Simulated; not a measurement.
# As2O6Ba6B2, PBE: a self-consistent calculation at fixed positions

Program: an electronic-structure code (development build), plane waves with its own PAW datasets. The cell matches entry 8103921 of the Crystallography Open Database, at 1.026 times its volume per atom.

## Input

Lengths are in Å, energies in eV and positions fractional. Keys for the starting density, mixing and convergence are left out.

```yaml
crystal:
  lattice:
    - [5.575452, 0.0, 0.0]
    - [-2.787726, 4.828485, 0.0]
    - [0.0, 0.0, 13.722793]
  atoms:
    - { symbol: As, position: [0.0, 0.0, 0.0] }
    - { symbol: As, position: [0.0, 0.0, 0.5] }
    - { symbol: O, position: [0.5225, 0.045, 0.25] }
    - { symbol: O, position: [0.4775, 0.5225, 0.75] }
    - { symbol: O, position: [0.955, 0.4775, 0.25] }
    - { symbol: O, position: [0.4775, 0.955, 0.75] }
    - { symbol: O, position: [0.5225, 0.4775, 0.25] }
    - { symbol: O, position: [0.045, 0.5225, 0.75] }
    - { symbol: Ba, position: [0.33333, 0.66667, 0.09945] }
    - { symbol: Ba, position: [0.66666, 0.33333, 0.59945] }
    - { symbol: Ba, position: [0.33333, 0.66667, 0.40055] }
    - { symbol: Ba, position: [0.66667, 0.33334, 0.90055] }
    - { symbol: B, position: [0.33333, 0.66667, 0.75] }
    - { symbol: B, position: [0.66666, 0.33333, 0.25] }
    - { symbol: Ba, position: [0.0, 0.0, 0.25] }
    - { symbol: Ba, position: [0.0, 0.0, 0.75] }
kpoints:
  mp_grid: { grid: [4, 4, 2], shift: [0.0, 0.0, 0.0] }
magnetization:
  spin_polarized: false
scf:
  occupations: { method: fermi_dirac }
  lower_state_search: "off"
hamiltonian:
  pseudopotentials: { kind: paw }
  xc: pbe
basis:
  ecutwfc: 420
```

## Result

- Free energy: -49147.9132 eV per cell, -3071.7446 eV per atom (its zero depends on the PAW datasets)
- Energy extrapolated to zero smearing: -49147.9130 eV per cell
- Valence electrons: 132
- k-points at the start of the run: 8
- Spin: not polarised

Electrons near each atom are the smooth valence density's integral over a sphere (radii in Å: As 1.40, O 0.95, Ba 1.40, B 1.15). The spheres may overlap, only waves up to 11 Å⁻¹ are summed, and the values aren't ionic charges.

| Atom | Electrons |
|---|---|
| As 1 | 14.02 |
| As 2 | 14.02 |
| O 3 | 5.83 |
| O 4 | 5.83 |
| O 5 | 5.83 |
| O 6 | 5.83 |
| O 7 | 5.83 |
| O 8 | 5.83 |
| Ba 9 | 7.36 |
| Ba 10 | 7.36 |
| Ba 11 | 7.36 |
| Ba 12 | 7.36 |
| B 13 | 5.17 |
| B 14 | 5.17 |
| Ba 15 | 7.41 |
| Ba 16 | 7.41 |

Long-wave Fourier components of the smooth valence density, as the integral over the cell of the density times exp(-iG·r), in electrons:

| h k l | d, Å | Re | Im |
|---|---|---|---|
| 0 0 2 | 6.861 | -17.6 | 0.00 |
| 0 1 0 | 4.829 | 12.8 | 0.00 |
| 1 0 0 | 4.829 | 12.8 | 0.00 |
| 1 -1 0 | 4.829 | 12.8 | 0.00 |
| 0 1 1 | 4.555 | 2.68 | 0.00 |
| 0 1 -1 | 4.555 | -2.68 | 0.00 |
| 1 0 1 | 4.555 | -2.68 | 0.00 |
| 1 0 -1 | 4.555 | 2.68 | 0.00 |
| 1 -1 1 | 4.555 | 2.68 | 0.00 |
| 1 -1 -1 | 4.555 | -2.68 | 0.00 |
| 0 1 2 | 3.949 | 22.6 | 0.00 |
| 0 1 -2 | 3.949 | 22.6 | 0.00 |
| 1 0 2 | 3.949 | 22.6 | 0.00 |
| 1 0 -2 | 3.949 | 22.6 | 0.00 |

This state isn't known to be the ground state.
